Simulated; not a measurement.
# Mo, a composed functional: a self-consistent calculation at fixed positions

Program: an electronic-structure code (development build), plane waves with its own PAW datasets. The cell matches entry 9011605 of the Crystallography Open Database, at 1.035 times its volume per atom.

## Input

Lengths are in Å, energies in eV and positions fractional. Keys for the starting density, mixing and convergence are left out.

```yaml
crystal:
  lattice:
    - [-1.58933643, 1.58933643, 1.58933643]
    - [1.58933643, -1.58933643, 1.58933643]
    - [1.58933643, 1.58933643, -1.58933643]
  atoms:
    - { symbol: Mo, position: [0.0, 0.0, 0.0] }
kpoints:
  mp_grid: { grid: [8, 8, 8], shift: [0.5, 0.5, 0.5] }
magnetization:
  spin_polarized: false
scf:
  occupations: { method: fermi_dirac }
  lower_state_search: "off"
hamiltonian:
  pseudopotentials: { kind: paw }
  xc: { exchange: { b88: 0.4, rpw86: 0.6 }, correlation: vwn5 }
basis:
  ecutwfc: 420
```

## Result

- Free energy: -5033.6393 eV per cell, -5033.6393 eV per atom (its zero depends on the PAW datasets)
- Energy extrapolated to zero smearing: -5033.6259 eV per cell
- Valence electrons: 14
- k-points at the start of the run: 26
- Spin: not polarised

Electrons near each atom are the smooth valence density's integral over a sphere (radii in Å: Mo 1.40). The spheres may overlap, only waves up to 11 Å⁻¹ are summed, and the values aren't ionic charges.

| Atom | Electrons |
|---|---|
| Mo 1 | 12.83 |

Long-wave Fourier components of the smooth valence density, as its integral over the cell times exp(-iG·r), in electrons:

| h k l | d, Å | Re | Im |
|---|---|---|---|
| 1 0 -1 | 2.248 | 5.30 | 0.00 |
| 1 -1 0 | 2.248 | 5.30 | 0.00 |
| 0 0 1 | 2.248 | 5.30 | 0.00 |
| 0 1 0 | 2.248 | 5.30 | 0.00 |
| 0 1 -1 | 2.248 | 5.30 | 0.00 |
| 1 0 0 | 2.248 | 5.30 | 0.00 |
| 1 -1 -1 | 1.589 | 2.57 | 0.00 |
| 1 1 -1 | 1.589 | 2.57 | 0.00 |
| 1 -1 1 | 1.589 | 2.57 | 0.00 |
| 0 1 1 | 1.298 | 1.34 | 0.00 |
| 0 1 -2 | 1.298 | 1.34 | 0.00 |
| 0 2 -1 | 1.298 | 1.34 | 0.00 |
| 1 0 -2 | 1.298 | 1.34 | 0.00 |
| 1 1 0 | 1.298 | 1.34 | 0.00 |

This state isn't known to be the ground state.
